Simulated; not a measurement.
# S4Li2Cs2, revPBE: a self-consistent calculation at fixed positions

Program: an electronic-structure code (development build), plane waves with its own PAW datasets. The cell is a known structure type with other elements put in, then strained and with its atoms displaced. It was generated, and needn't be a real material.

## Input

Lengths are in Å, energies in eV and positions fractional. Keys for the starting density, mixing and convergence are left out.

```yaml
crystal:
  lattice:
    - [3.668864, 5.888813, -0.001007]
    - [3.663813, -5.885656, -0.004589]
    - [2.153308, -0.000659, -5.201376]
  atoms:
    - { symbol: S, position: [0.2737, 0.021049, 0.910775] }
    - { symbol: S, position: [0.88697, 0.653292, 0.596265] }
    - { symbol: S, position: [0.682335, 0.897078, 0.11994] }
    - { symbol: S, position: [0.11278, 0.292207, 0.402186] }
    - { symbol: Li, position: [0.038457, 0.005631, 0.772881] }
    - { symbol: Li, position: [0.975486, 0.99696, 0.283621] }
    - { symbol: Cs, position: [0.366746, 0.697464, 0.737788] }
    - { symbol: Cs, position: [0.608883, 0.354922, 0.229594] }
kpoints:
  mp_grid: { grid: [3, 3, 4], shift: [0.0, 0.0, 0.0] }
magnetization:
  spin_polarized: false
scf:
  occupations: { method: fermi_dirac }
  lower_state_search: "off"
hamiltonian:
  pseudopotentials: { kind: paw }
  xc: revpbe
basis:
  ecutwfc: 420
```

## Result

- Free energy: -15386.0281 eV per cell, -1923.2535 eV per atom (its zero depends on the PAW datasets)
- Energy extrapolated to zero smearing: -15385.8152 eV per cell
- Valence electrons: 48
- k-points at the start of the run: 19
- Spin: not polarised

Electrons near each atom are the smooth valence density's integral over a sphere (radii in Å: S 1.32, Li 1.40, Cs 1.40). The spheres may overlap, only waves up to 11 Å⁻¹ are summed, and the values aren't ionic charges.

| Atom | Electrons |
|---|---|
| S 1 | 5.20 |
| S 2 | 5.03 |
| S 3 | 5.08 |
| S 4 | 5.12 |
| Li 5 | 3.48 |
| Li 6 | 3.24 |
| Cs 7 | 6.73 |
| Cs 8 | 6.72 |

Long-wave Fourier components of the smooth valence density, as its integral over the cell times exp(-iG·r), in electrons:

| h k l | d, Å | Re | Im |
|---|---|---|---|
| 1 -1 0 | 5.887 | 5.27 | -1.55 |
| 1 0 0 | 5.873 | 0.24 | -1.34 |
| 0 1 0 | 5.868 | 3.66 | 2.57 |
| 0 0 1 | 5.200 | -0.14 | -0.70 |
| 1 0 1 | 4.755 | 2.51 | 1.25 |
| 0 1 1 | 4.754 | -2.99 | 1.75 |
| 1 -1 -1 | 3.898 | -1.93 | 2.13 |
| 1 -1 1 | 3.896 | -0.25 | -4.66 |
| 1 1 1 | 3.521 | 6.64 | 0.42 |
| 2 -1 0 | 3.397 | 8.78 | 0.68 |
| 1 -2 0 | 3.394 | 7.59 | 3.72 |
| 1 1 0 | 3.386 | 1.75 | -3.38 |
| 1 0 -1 | 3.377 | -12.7 | -1.13 |
| 0 1 -1 | 3.375 | 14.3 | 0.26 |

This state isn't known to be the ground state.
